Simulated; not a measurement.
# Si2Fe4F8, a composed functional: a self-consistent calculation at fixed positions

Program: an electronic-structure code (development build), plane waves with its own PAW datasets. The cell is a known structure type with other elements put in, then strained and with its atoms displaced. It was generated, and needn't be a real material.

## Input

Lengths are in Å, energies in eV and positions fractional. Keys for the starting density, mixing and convergence are left out.

```yaml
crystal:
  lattice:
    - [-0.002227, 4.337112, 4.332854]
    - [4.324201, 0.007576, 4.323051]
    - [4.326726, 4.329833, 0.005052]
  atoms:
    - { symbol: Si, position: [0.136826, 0.113338, 0.121981] }
    - { symbol: Si, position: [0.879168, 0.901819, 0.879719] }
    - { symbol: Fe, position: [0.494854, 0.497067, 0.522702] }
    - { symbol: Fe, position: [0.007862, 0.516204, 0.49222] }
    - { symbol: Fe, position: [0.475425, 0.513853, 0.98709] }
    - { symbol: Fe, position: [0.481998, 0.025445, 0.487129] }
    - { symbol: F, position: [0.261592, 0.26756, 0.230101] }
    - { symbol: F, position: [0.242966, 0.748686, 0.748679] }
    - { symbol: F, position: [0.238762, 0.246921, 0.784598] }
    - { symbol: F, position: [0.768978, 0.233965, 0.735137] }
    - { symbol: F, position: [0.748191, 0.256385, 0.255748] }
    - { symbol: F, position: [0.745711, 0.727233, 0.77019] }
    - { symbol: F, position: [0.25988, 0.754616, 0.234295] }
    - { symbol: F, position: [0.751329, 0.75461, 0.240746] }
kpoints:
  mp_grid: { grid: [4, 4, 4], shift: [0.0, 0.5, 0.0] }
magnetization:
  spin_polarized: false
scf:
  occupations: { method: fermi_dirac }
  lower_state_search: "off"
hamiltonian:
  pseudopotentials: { kind: paw }
  xc:
    exchange: { pbe: { weight: 1.0, kappa: 0.63, mu: 0.1623 } }
    correlation: lda
basis:
  ecutwfc: 420
```

## Result

- Free energy: -25697.8421 eV per cell, -1835.5601 eV per atom (its zero depends on the PAW datasets)
- Energy extrapolated to zero smearing: -25697.3305 eV per cell
- Valence electrons: 128
- k-points at the start of the run: 32
- Spin: not polarised

Electrons near each atom are the smooth valence density's integral over a sphere (radii in Å: Si 1.40, Fe 1.40, F 0.96). The spheres may overlap, only waves up to 11 Å⁻¹ are summed, and the values aren't ionic charges.

| Atom | Electrons |
|---|---|
| Si 1 | 4.58 |
| Si 2 | 4.66 |
| Fe 3 | 15.49 |
| Fe 4 | 15.43 |
| Fe 5 | 15.66 |
| Fe 6 | 15.41 |
| F 7 | 6.77 |
| F 8 | 6.79 |
| F 9 | 6.81 |
| F 10 | 6.82 |
| F 11 | 6.73 |
| F 12 | 6.71 |
| F 13 | 6.79 |
| F 14 | 6.76 |

Long-wave Fourier components of the smooth valence density, as its integral over the cell times exp(-iG·r), in electrons:

| h k l | d, Å | Re | Im |
|---|---|---|---|
| 1 0 0 | 5.004 | -24.0 | -4.95 |
| 1 1 1 | 5.001 | 23.4 | 2.66 |
| 0 0 1 | 4.993 | -21.3 | 1.11 |
| 0 1 0 | 4.989 | -25.1 | 0.02 |
| 1 0 1 | 4.330 | -0.02 | -2.19 |
| 0 1 1 | 4.327 | 0.17 | -0.51 |
| 1 1 0 | 4.325 | 0.68 | 3.44 |
| 2 1 1 | 3.065 | -1.55 | -6.67 |
| 1 0 -1 | 3.061 | 1.88 | -1.18 |
| 1 1 2 | 3.061 | -2.73 | -3.31 |
| 1 -1 0 | 3.060 | 2.40 | 0.05 |
| 1 2 1 | 3.057 | -2.04 | 1.37 |
| 0 1 -1 | 3.055 | 2.23 | 4.88 |
| 2 0 1 | 2.613 | -23.2 | 2.43 |

This state isn't known to be the ground state.
